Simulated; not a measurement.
# OBeY3, a composed functional: a self-consistent calculation at fixed positions

Program: an electronic-structure code (development build), plane waves with its own PAW datasets. The cell is a known structure type with other elements put in, at an estimated volume. It was generated, and needn't be a real material.

## Input

Lengths are in Å, energies in eV and positions fractional. Keys for the starting density, mixing and convergence are left out.

```yaml
crystal:
  lattice:
    - [4.508552, 0.0, 0.0]
    - [0.0, 4.508552, 0.0]
    - [0.0, 0.0, 4.508552]
  atoms:
    - { symbol: O, position: [0.0, 0.0, 0.0] }
    - { symbol: Be, position: [0.5, 0.5, 0.5] }
    - { symbol: "Y", position: [0.5, 0.0, 0.0] }
    - { symbol: "Y", position: [0.0, 0.5, 0.0] }
    - { symbol: "Y", position: [0.0, 0.0, 0.5] }
kpoints:
  mp_grid: { grid: [2, 2, 2], shift: [0, 0, 0] }
magnetization:
  spin_polarized: false
scf:
  occupations: { method: fermi_dirac }
hamiltonian:
  pseudopotentials: { kind: paw }
  xc:
    exchange: pbe
    correlation: pbe
    exx: { coeff: 0.425, omega: 0.168 }
basis:
  ecutwfc: 420
```

## Result

The hybrid ran on the mesh above. Its free energy and density were then corrected to a 4×4×4 mesh, by adding the change that a PBE run showed between the two meshes.

- Free energy: -12221.1603 eV per cell, -2444.2321 eV per atom (its zero depends on the PAW datasets)
- Valence electrons: 41
- k-points at the start of the run: 4
- Spin: not polarised

Electrons near each atom are the smooth valence density's integral over a sphere (radii in Å: O 0.95, Be 1.31, Y 1.40). The spheres may overlap, only waves up to 11 Å⁻¹ are summed, and the values aren't ionic charges.

| Atom | Electrons |
|---|---|
| O 1 | 5.89 |
| Be 2 | 1.59 |
| Y 3 | 9.10 |
| Y 4 | 9.10 |
| Y 5 | 9.10 |

Long-wave Fourier components of the smooth valence density, as its integral over the cell times exp(-iG·r), in electrons:

| h k l | d, Å | Re | Im |
|---|---|---|---|
| 0 0 1 | 4.509 | 11.4 | 0.00 |
| 0 1 0 | 4.509 | 11.4 | 0.00 |
| 1 0 0 | 4.509 | 11.4 | 0.00 |
| 0 1 1 | 3.188 | -0.32 | 0.00 |
| 0 1 -1 | 3.188 | -0.32 | 0.00 |
| 1 0 1 | 3.188 | -0.32 | 0.00 |
| 1 0 -1 | 3.188 | -0.32 | 0.00 |
| 1 1 0 | 3.188 | -0.32 | 0.00 |
| 1 -1 0 | 3.188 | -0.32 | 0.00 |
| 1 1 1 | 2.603 | -9.27 | 0.00 |
| 1 1 -1 | 2.603 | -9.27 | 0.00 |
| 1 -1 1 | 2.603 | -9.27 | 0.00 |
| 1 -1 -1 | 2.603 | -9.27 | 0.00 |
| 0 0 2 | 2.254 | 14.3 | 0.00 |

This state isn't known to be the ground state.
